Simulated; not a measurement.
# Ga2Sr2P4K4, r2SCAN: a self-consistent calculation at fixed positions

Program: an electronic-structure code (development build), plane waves with its own PAW datasets. The cell is a known structure type with other elements put in, at an estimated volume. It was generated, and needn't be a real material.

## Input

Lengths are in Å, energies in eV and positions fractional. Keys for the starting density, mixing and convergence are left out.

```yaml
crystal:
  lattice:
    - [0.0, 0.0, 6.485539]
    - [6.700339, 0.0, 0.0]
    - [3.350169, 7.340686, -3.242769]
  atoms:
    - { symbol: Ga, position: [0.75, 0.5, 0.0] }
    - { symbol: Ga, position: [0.25, 0.5, 0.0] }
    - { symbol: Sr, position: [0.25, 0.0, 0.0] }
    - { symbol: Sr, position: [0.75, 0.0, 0.0] }
    - { symbol: P, position: [0.59198, 0.60648, 0.18396] }
    - { symbol: P, position: [0.40802, 0.39352, 0.81604] }
    - { symbol: P, position: [0.90802, 0.79044, 0.81604] }
    - { symbol: P, position: [0.09198, 0.20956, 0.18396] }
    - { symbol: K, position: [0.82476, 0.41737, 0.64952] }
    - { symbol: K, position: [0.17524, 0.58263, 0.35048] }
    - { symbol: K, position: [0.67524, 0.06689, 0.35048] }
    - { symbol: K, position: [0.32476, 0.93311, 0.64952] }
kpoints:
  mp_grid: { grid: [3, 3, 3], shift: [0.0, 0.0, 0.0] }
magnetization:
  spin_polarized: false
scf:
  occupations: { method: fermi_dirac }
  lower_state_search: "off"
hamiltonian:
  pseudopotentials: { kind: paw }
  xc: r2scan
basis:
  ecutwfc: 500
```

## Result

- Free energy: -23903.2922 eV per cell, -1991.9410 eV per atom (its zero depends on the PAW datasets)
- Energy extrapolated to zero smearing: -23903.2303 eV per cell
- Valence electrons: 102
- k-points at the start of the run: 8
- Spin: not polarised

Electrons near each atom are the smooth valence density's integral over a sphere (radii in Å: Ga 1.40, Sr 1.40, P 1.39, K 1.40). The spheres may overlap, only waves up to 11 Å⁻¹ are summed, and the values aren't ionic charges.

| Atom | Electrons |
|---|---|
| Ga 1 | 12.11 |
| Ga 2 | 12.11 |
| Sr 3 | 8.22 |
| Sr 4 | 8.22 |
| P 5 | 4.54 |
| P 6 | 4.54 |
| P 7 | 4.54 |
| P 8 | 4.54 |
| K 9 | 7.85 |
| K 10 | 7.85 |
| K 11 | 7.85 |
| K 12 | 7.85 |

Long-wave Fourier components of the smooth valence density, as its integral over the cell times exp(-iG·r), in electrons:

| h k l | d, Å | Re | Im |
|---|---|---|---|
| 0 0 1 | 7.341 | 29.5 | 0.00 |
| 0 1 0 | 6.096 | -11.2 | 0.00 |
| 0 1 1 | 6.096 | -11.2 | 0.00 |
| 0 1 2 | 3.952 | -8.77 | 0.00 |
| 0 1 -1 | 3.952 | -8.77 | 0.00 |
| 1 1 1 | 3.934 | 9.48 | 0.00 |
| 1 1 -1 | 3.934 | -9.48 | 0.00 |
| 1 -1 0 | 3.934 | -9.48 | 0.00 |
| 1 -1 -2 | 3.934 | 9.48 | 0.00 |
| 0 0 2 | 3.670 | 17.0 | 0.00 |
| 0 2 1 | 3.350 | 0.23 | 0.00 |
| 2 0 -1 | 3.243 | 1.15 | 0.00 |
| 0 2 0 | 3.048 | 37.2 | 0.00 |
| 0 2 2 | 3.048 | 37.2 | 0.00 |

This state isn't known to be the ground state.
